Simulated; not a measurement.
# Cs4Sn2As4, a composed functional: a self-consistent calculation at fixed positions

Program: an electronic-structure code (development build), plane waves with its own PAW datasets. The cell is a known structure type with other elements put in, at an estimated volume. It was generated, and needn't be a real material.

## Input

Lengths are in Å, energies in eV and positions fractional. Keys for the starting density, mixing and convergence are left out.

```yaml
crystal:
  lattice:
    - [0.0, 0.0, 7.160176]
    - [7.20659, -3.844134, 3.580088]
    - [7.20659, 3.844134, -3.580088]
  atoms:
    - { symbol: Cs, position: [0.3417, 0.0125, 0.6959] }
    - { symbol: Cs, position: [0.6583, 0.9875, 0.3041] }
    - { symbol: Cs, position: [0.1583, 0.6959, 0.0125] }
    - { symbol: Cs, position: [0.8417, 0.3041, 0.9875] }
    - { symbol: Sn, position: [0.25, 0.5, 0.5] }
    - { symbol: Sn, position: [0.75, 0.5, 0.5] }
    - { symbol: As, position: [0.3189, 0.7838, 0.4216] }
    - { symbol: As, position: [0.6811, 0.2162, 0.5784] }
    - { symbol: As, position: [0.1811, 0.4216, 0.7838] }
    - { symbol: As, position: [0.8189, 0.5784, 0.2162] }
kpoints:
  mp_grid: { grid: [4, 3, 3], shift: [0.5, 0.0, 0.0] }
magnetization:
  spin_polarized: false
scf:
  occupations: { method: fermi_dirac, width: 0.0183 }
  lower_state_search: "off"
hamiltonian:
  pseudopotentials: { kind: paw }
  xc: { exchange: { b88: 0.71, slater: 0.29 }, correlation: pbe }
basis:
  ecutwfc: 420
```

## Result

- Free energy: -53763.5405 eV per cell, -5376.3541 eV per atom (its zero depends on the PAW datasets)
- Energy extrapolated to zero smearing: -53763.5405 eV per cell
- Valence electrons: 124
- k-points at the start of the run: 12
- Spin: not polarised

Electrons near each atom are the smooth valence density's integral over a sphere (radii in Å: Cs 1.40, Sn 1.40, As 1.40). The spheres may overlap, only waves up to 11 Å⁻¹ are summed, and the values aren't ionic charges.

| Atom | Electrons |
|---|---|
| Cs 1 | 6.68 |
| Cs 2 | 6.68 |
| Cs 3 | 6.68 |
| Cs 4 | 6.68 |
| Sn 5 | 12.23 |
| Sn 6 | 12.23 |
| As 7 | 13.96 |
| As 8 | 13.96 |
| As 9 | 13.96 |
| As 10 | 13.96 |

Long-wave Fourier components of the smooth valence density, as its integral over the cell times exp(-iG·r), in electrons:

| h k l | d, Å | Re | Im |
|---|---|---|---|
| 0 1 1 | 7.207 | 33.1 | 0.00 |
| 0 0 1 | 6.784 | -33.9 | 0.00 |
| 0 1 0 | 6.784 | -33.9 | 0.00 |
| 1 0 -2 | 4.238 | -26.3 | 0.00 |
| 1 1 1 | 4.238 | -26.3 | 0.00 |
| 1 2 0 | 4.238 | 26.3 | 0.00 |
| 1 -1 -1 | 4.238 | 26.3 | 0.00 |
| 0 1 2 | 4.074 | -22.2 | 0.00 |
| 0 2 1 | 4.074 | -22.2 | 0.00 |
| 0 1 -1 | 3.844 | -17.9 | 0.00 |
| 0 2 2 | 3.603 | -33.5 | 0.00 |
| 2 1 -1 | 3.580 | 43.1 | 0.00 |
| 0 0 2 | 3.392 | 11.4 | 0.00 |
| 0 2 0 | 3.392 | 11.4 | 0.00 |

This state isn't known to be the ground state.
